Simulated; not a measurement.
# CuSb, LDA +U: a self-consistent calculation at fixed positions

Program: an electronic-structure code (development build), plane waves with its own PAW datasets. The cell is a known structure type with other elements put in, at an estimated volume. It was generated, and needn't be a real material.

## Input

Lengths are in Å, energies in eV and positions fractional. Keys for the starting density, mixing and convergence are left out.

```yaml
crystal:
  lattice:
    - [0.0, 2.70656026, 2.70656026]
    - [2.70656026, 0.0, 2.70656026]
    - [2.70656026, 2.70656026, 0.0]
  atoms:
    - { symbol: Cu, position: [0.0, 0.0, 0.0], spin: 2.0 }
    - { symbol: Sb, position: [0.5, 0.5, 0.5] }
kpoints:
  mp_grid: { grid: [6, 6, 6], shift: [0.0, 0.0, 0.0] }
magnetization:
  spin_polarized: true
scf:
  occupations: { method: fermi_dirac }
hamiltonian:
  pseudopotentials: { kind: paw }
  xc: lda
  hubbard:
    projectors: all-electron-ortho-atomic
    sites: [{ species: Cu, l: d, u_eff: 6.97 }]
basis:
  ecutwfc: 420
```

## Result

- Free energy: -12890.4560 eV per cell, -6445.2280 eV per atom (its zero depends on the PAW datasets)
- Energy extrapolated to zero smearing: -12890.4391 eV per cell
- Valence electrons: 34
- k-points at the start of the run: 16
- Spin: collinear, with every site's spin moment under 0.01 μB

Electrons near each atom are the smooth valence density's integral over a sphere (radii in Å: Cu 1.40, Sb 1.40). The spheres may overlap, only waves up to 11 Å⁻¹ are summed, and the values aren't ionic charges.

| Atom | Electrons |
|---|---|
| Cu 1 | 18.65 |
| Sb 2 | 13.15 |

Eigenvalues of the Hubbard occupation matrices (spin up; spin down):

- Cu 1 3d: 0.97 0.97 0.99 0.99 0.99; 0.97 0.97 0.99 0.99 0.99

Long-wave Fourier components of the smooth valence density, as its integral over the cell times exp(-iG·r), in electrons:

| h k l | d, Å | Re | Im |
|---|---|---|---|
| 0 0 1 | 3.125 | 5.74 | 0.00 |
| 0 1 0 | 3.125 | 5.74 | 0.00 |
| 1 0 0 | 3.125 | 5.74 | 0.00 |
| 1 1 1 | 3.125 | 5.74 | 0.00 |
| 0 1 1 | 2.707 | 21.9 | 0.00 |
| 1 0 1 | 2.707 | 21.9 | 0.00 |
| 1 1 0 | 2.707 | 21.9 | 0.00 |
| 1 2 1 | 1.914 | 16.5 | 0.00 |
| 2 1 1 | 1.914 | 16.5 | 0.00 |
| 0 1 -1 | 1.914 | 16.5 | 0.00 |
| 1 0 -1 | 1.914 | 16.5 | 0.00 |
| 1 1 2 | 1.914 | 16.5 | 0.00 |
| 1 -1 0 | 1.914 | 16.5 | 0.00 |
| 0 1 2 | 1.632 | 5.00 | 0.00 |

This state isn't known to be the ground state.
